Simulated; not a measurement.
# Pt3MgIn8, PBE: a self-consistent calculation at fixed positions

Program: an electronic-structure code (development build), plane waves with its own PAW datasets. The cell is a crystal's, with a point defect. It was generated, and needn't be a real material.

## Input

Lengths are in Å, energies in eV and positions fractional. Keys for the starting density, mixing and convergence are left out.

```yaml
crystal:
  lattice:
    - [-3.06219, 0.003414, 3.082347]
    - [3.185874, -6.193912, 3.199203]
    - [3.089582, 6.104449, 3.116568]
  atoms:
    - { symbol: Pt, position: [0.002801, 0.949014, 0.975197] }
    - { symbol: Mg, position: [0.974324, 0.514468, 0.50043] }
    - { symbol: Pt, position: [0.489796, 0.016992, 0.491428] }
    - { symbol: Pt, position: [0.497411, 0.487206, 0.999933] }
    - { symbol: In, position: [0.998535, 0.101733, 0.397121] }
    - { symbol: In, position: [0.024735, 0.649084, 0.887736] }
    - { symbol: In, position: [0.509253, 0.146419, 0.880756] }
    - { symbol: In, position: [0.404999, 0.604374, 0.344205] }
    - { symbol: In, position: [0.02543, 0.393264, 0.116983] }
    - { symbol: In, position: [0.98242, 0.845675, 0.627201] }
    - { symbol: In, position: [0.491809, 0.371127, 0.644955] }
    - { symbol: In, position: [0.549156, 0.83806, 0.11719] }
kpoints:
  mp_grid: { grid: [4, 3, 3], shift: [0.5, 0.0, 0.5] }
magnetization:
  spin_polarized: false
scf:
  occupations: { method: fermi_dirac }
  lower_state_search: "off"
hamiltonian:
  pseudopotentials: { kind: paw }
  xc: pbe
basis:
  ecutwfc: 420
```

## Result

- Free energy: -84271.5083 eV per cell, -7022.6257 eV per atom (its zero depends on the PAW datasets)
- Energy extrapolated to zero smearing: -84271.4462 eV per cell
- Valence electrons: 168
- k-points at the start of the run: 18
- Spin: not polarised

Electrons near each atom are the smooth valence density's integral over a sphere (radii in Å: Pt 1.40, Mg 1.40, In 1.40). The spheres may overlap, only waves up to 11 Å⁻¹ are summed, and the values aren't ionic charges.

| Atom | Electrons |
|---|---|
| Pt 1 | 17.49 |
| Mg 2 | 9.52 |
| Pt 3 | 17.33 |
| Pt 4 | 17.61 |
| In 5 | 11.79 |
| In 6 | 12.15 |
| In 7 | 11.67 |
| In 8 | 11.84 |
| In 9 | 11.84 |
| In 10 | 11.76 |
| In 11 | 11.74 |
| In 12 | 11.81 |

Long-wave Fourier components of the smooth valence density, as its integral over the cell times exp(-iG·r), in electrons:

| h k l | d, Å | Re | Im |
|---|---|---|---|
| 0 1 0 | 7.281 | 2.21 | 7.05 |
| 0 0 1 | 7.142 | 10.6 | 2.40 |
| 0 1 -1 | 6.148 | -14.3 | 2.74 |
| 0 1 1 | 4.451 | -8.15 | 9.69 |
| 1 0 0 | 4.345 | -4.06 | -4.41 |
| 0 2 -1 | 3.752 | 0.79 | 21.1 |
| 1 1 0 | 3.738 | 6.97 | 19.2 |
| 1 -1 0 | 3.724 | 6.65 | -6.12 |
| 1 0 1 | 3.722 | -1.32 | 4.03 |
| 1 0 -1 | 3.702 | 4.76 | -0.49 |
| 0 1 -2 | 3.695 | 6.94 | -7.91 |
| 0 2 0 | 3.641 | 37.0 | 5.18 |
| 0 0 2 | 3.571 | 45.0 | 4.47 |
| 1 -1 1 | 3.551 | 52.5 | 2.73 |

This state isn't known to be the ground state.
